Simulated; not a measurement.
# Mn4O7S, PBE: a self-consistent calculation at fixed positions

Program: an electronic-structure code (development build), plane waves with its own PAW datasets. The cell is a crystal's, with a point defect. It was generated, and needn't be a real material.

## Input

Lengths are in Å, energies in eV and positions fractional. Keys for the starting density, mixing and convergence are left out.

```yaml
crystal:
  lattice:
    - [9.926819, -0.009791, -0.081496]
    - [-0.004677, 4.686105, -0.088727]
    - [-0.024897, -0.056747, 3.140698]
  atoms:
    - { symbol: Mn, position: [0.125072, 0.031281, 0.247544], spin: 4.5 }
    - { symbol: Mn, position: [0.865847, 0.009914, 0.77289], spin: 4.5 }
    - { symbol: Mn, position: [0.615128, 0.501452, 0.244204], spin: 4.5 }
    - { symbol: Mn, position: [0.371328, 0.487222, 0.727543], spin: -4.5 }
    - { symbol: O, position: [0.032656, 0.226382, 0.784206], spin: 0.0 }
    - { symbol: O, position: [0.95996, 0.754653, 0.221205], spin: 0.0 }
    - { symbol: O, position: [0.54084, 0.275101, 0.734565], spin: 0.0 }
    - { symbol: O, position: [0.466196, 0.736369, 0.232133], spin: 0.0 }
    - { symbol: O, position: [0.287642, 0.30346, 0.224704], spin: 0.0 }
    - { symbol: O, position: [0.72394, 0.712795, 0.759855], spin: 0.0 }
    - { symbol: S, position: [0.784904, 0.193003, 0.271243], spin: 0.0 }
    - { symbol: O, position: [0.205507, 0.790391, 0.738613], spin: 0.0 }
kpoints:
  mp_grid: { grid: [2, 4, 6], shift: [0.5, 0.5, 0.5] }
magnetization:
  spin_polarized: true
scf:
  occupations: { method: fermi_dirac }
hamiltonian:
  pseudopotentials: { kind: paw }
  xc: pbe
total_charge: 1
basis:
  ecutwfc: 420
```

## Result

- Free energy: -20472.5952 eV per cell, -1706.0496 eV per atom (its zero depends on the PAW datasets)
- Energy extrapolated to zero smearing: -20472.5475 eV per cell
- Valence electrons: 107
- k-points at the start of the run: 24
- Spin: collinear
- Total spin moment of the cell: about 5.0 μB

Electrons near each atom are the smooth valence density's integral over a sphere (radii in Å: Mn 1.40, O 0.95, S 1.32). The spheres may overlap, only waves up to 11 Å⁻¹ are summed, and the values aren't ionic charges. The spin moments are the program's own, from other spheres that don't overlap.

| Atom | Electrons | Spin moment, μB |
|---|---|---|
| Mn 1 | 14.45 | 2.66 |
| Mn 2 | 15.62 | 1.79 |
| Mn 3 | 14.90 | 2.42 |
| Mn 4 | 14.56 | -2.54 |
| O 5 | 5.53 | -0.04 |
| O 6 | 5.41 | 0.01 |
| O 7 | 5.52 | -0.01 |
| O 8 | 5.50 | 0.16 |
| O 9 | 5.55 | -0.03 |
| O 10 | 5.49 | 0.03 |
| S 11 | 5.88 | -0.14 |
| O 12 | 5.44 | -0.03 |

Long-wave Fourier components of the smooth valence density, as its integral over the cell times exp(-iG·r), in electrons:

| h k l | d, Å | Re | Im |
|---|---|---|---|
| 1 0 0 | 9.926 | -0.43 | 0.04 |
| 2 0 0 | 4.963 | 0.42 | -0.20 |
| 0 1 0 | 4.684 | -0.68 | -2.51 |
| 1 -1 0 | 4.240 | 39.8 | 2.41 |
| 1 1 0 | 4.232 | 33.6 | 0.97 |
| 2 -1 0 | 3.410 | -0.37 | 1.18 |
| 2 1 0 | 3.402 | -3.53 | -1.63 |
| 3 0 0 | 3.309 | -2.27 | 1.58 |
| 0 0 1 | 3.139 | 2.78 | 1.71 |
| 1 0 -1 | 3.007 | 5.82 | 0.34 |
| 1 0 1 | 2.979 | 0.28 | 2.90 |
| 3 -1 0 | 2.705 | -29.0 | -1.53 |
| 3 1 0 | 2.699 | -27.4 | -5.09 |
| 2 0 -1 | 2.672 | 25.4 | 4.67 |

This state isn't known to be the ground state.
